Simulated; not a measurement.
# Zr4As4, r2SCANh: a self-consistent calculation at fixed positions

Program: an electronic-structure code (development build), plane waves with its own PAW datasets. The cell is strained, with displaced atoms. It was generated, and needn't be a real material.

## Input

Lengths are in Å, energies in eV and positions fractional. Keys for the starting density, mixing and convergence are left out.

```yaml
crystal:
  lattice:
    - [1.887137, 3.298007, -0.155823]
    - [-2.094569, 3.417768, 0.021007]
    - [-0.598125, -0.263281, 13.451986]
  atoms:
    - { symbol: Zr, position: [0.332445, 0.297698, 0.123535] }
    - { symbol: Zr, position: [0.651066, 0.645597, 0.614722] }
    - { symbol: Zr, position: [0.336835, 0.323094, 0.382089] }
    - { symbol: Zr, position: [0.642372, 0.677866, 0.886546] }
    - { symbol: As, position: [0.026752, 0.934959, 0.9823] }
    - { symbol: As, position: [0.96442, 0.019958, 0.499486] }
    - { symbol: As, position: [0.650872, 0.637249, 0.234529] }
    - { symbol: As, position: [0.421858, 0.309182, 0.765916] }
kpoints:
  mp_grid: { grid: [3, 3, 1], shift: [0, 0, 0] }
magnetization:
  spin_polarized: false
scf:
  occupations: { method: fermi_dirac }
hamiltonian:
  pseudopotentials: { kind: paw }
  xc: r2scanh
basis:
  ecutwfc: 500
```

## Result

The hybrid ran on the mesh above. Its free energy and density were then corrected to a 5×5×2 mesh, by adding the change that an r2SCAN run showed between the two meshes.

- Free energy: -36244.1693 eV per cell, -4530.5212 eV per atom (its zero depends on the PAW datasets)
- Valence electrons: 108
- k-points at the start of the run: 5
- Spin: not polarised

Electrons near each atom are the smooth valence density's integral over a sphere (radii in Å: Zr 1.40, As 1.40). The spheres may overlap, only waves up to 11 Å⁻¹ are summed, and the values aren't ionic charges.

| Atom | Electrons |
|---|---|
| Zr 1 | 9.88 |
| Zr 2 | 9.82 |
| Zr 3 | 9.87 |
| Zr 4 | 10.13 |
| As 5 | 14.47 |
| As 6 | 14.45 |
| As 7 | 14.28 |
| As 8 | 14.24 |

Long-wave Fourier components of the smooth valence density, as its integral over the cell times exp(-iG·r), in electrons:

| h k l | d, Å | Re | Im |
|---|---|---|---|
| 0 0 1 | 13.403 | 2.58 | 0.87 |
| 0 0 2 | 6.701 | 3.99 | 3.13 |
| 0 0 3 | 4.468 | -8.49 | 5.27 |
| 0 1 0 | 3.511 | -2.33 | 0.04 |
| 0 1 1 | 3.445 | 1.50 | 9.04 |
| 1 1 0 | 3.351 | 4.79 | 1.99 |
| 0 0 4 | 3.351 | 15.1 | 5.91 |
| 0 1 -1 | 3.350 | -2.35 | 2.97 |
| 1 0 0 | 3.321 | -9.17 | 3.42 |
| 1 0 -1 | 3.299 | -1.00 | -1.19 |
| 1 1 -1 | 3.285 | 4.36 | -3.72 |
| 1 1 1 | 3.218 | -8.40 | 5.77 |
| 0 1 2 | 3.186 | 30.6 | 8.35 |
| 1 0 1 | 3.152 | -1.69 | -6.38 |

This state isn't known to be the ground state.
